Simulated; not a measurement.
# Na2Fe2F6, a composed functional: a self-consistent calculation at fixed positions

Program: an electronic-structure code (development build), plane waves with its own PAW datasets. The cell is strained, with displaced atoms. It was generated, and needn't be a real material.

## Input

Lengths are in Å, energies in eV and positions fractional. Keys for the starting density, mixing and convergence are left out.

```yaml
crystal:
  lattice:
    - [3.073246, -0.000474, 0.015063]
    - [1.537394, -5.015784, 0.049251]
    - [-0.035805, 0.060963, -7.334458]
  atoms:
    - { symbol: Na, position: [0.692355, 0.531776, 0.763869] }
    - { symbol: Na, position: [0.24026, 0.517464, 0.250251] }
    - { symbol: Fe, position: [0.974214, 0.015874, 0.006775] }
    - { symbol: Fe, position: [0.959081, 0.026423, 0.514793] }
    - { symbol: F, position: [0.07913, 0.814446, 0.742006] }
    - { symbol: F, position: [0.894964, 0.153681, 0.25623] }
    - { symbol: F, position: [0.609992, 0.735693, 0.04023] }
    - { symbol: F, position: [0.354735, 0.239509, 0.540547] }
    - { symbol: F, position: [0.327996, 0.273946, 0.929861] }
    - { symbol: F, position: [0.646986, 0.788161, 0.453428] }
kpoints:
  mp_grid: { grid: [6, 4, 3], shift: [0.5, 0.5, 0.0] }
magnetization:
  spin_polarized: false
scf:
  occupations: { method: gaussian, width: 0.0364 }
  lower_state_search: "off"
hamiltonian:
  pseudopotentials: { kind: paw }
  xc: { exchange: { rpbe: 0.41, rpw86: 0.59 }, correlation: lyp }
basis:
  ecutwfc: 420
```

## Result

- Free energy: -16873.0704 eV per cell, -1687.3070 eV per atom (its zero depends on the PAW datasets)
- Energy extrapolated to zero smearing: -16873.0704 eV per cell
- Valence electrons: 92
- k-points at the start of the run: 36
- Spin: not polarised

Electrons near each atom are the smooth valence density's integral over a sphere (radii in Å: Na 1.40, Fe 1.40, F 0.96). The spheres may overlap, only waves up to 11 Å⁻¹ are summed, and the values aren't ionic charges.

| Atom | Electrons |
|---|---|
| Na 1 | 8.59 |
| Na 2 | 8.29 |
| Fe 3 | 15.58 |
| Fe 4 | 16.48 |
| F 5 | 6.74 |
| F 6 | 6.74 |
| F 7 | 6.70 |
| F 8 | 6.78 |
| F 9 | 6.70 |
| F 10 | 6.76 |

Long-wave Fourier components of the smooth valence density, as its integral over the cell times exp(-iG·r), in electrons:

| h k l | d, Å | Re | Im |
|---|---|---|---|
| 0 0 1 | 7.333 | -0.20 | 1.69 |
| 0 1 0 | 5.015 | 18.6 | -0.73 |
| 0 1 -1 | 4.172 | -0.06 | 2.47 |
| 0 1 1 | 4.108 | -7.78 | 0.61 |
| 0 0 2 | 3.667 | 17.7 | -0.13 |
| 0 1 -2 | 2.984 | 29.0 | -0.51 |
| 1 1 0 | 2.938 | 16.3 | 3.17 |
| 1 0 0 | 2.938 | 15.8 | 3.72 |
| 0 1 2 | 2.937 | 31.5 | -8.46 |
| 1 1 -1 | 2.741 | -2.23 | -2.82 |
| 1 0 -1 | 2.732 | 1.47 | 0.20 |
| 1 0 1 | 2.723 | -2.23 | -3.01 |
| 1 1 1 | 2.714 | 5.98 | -3.50 |
| 0 2 0 | 2.507 | 7.38 | -7.94 |

This state isn't known to be the ground state.
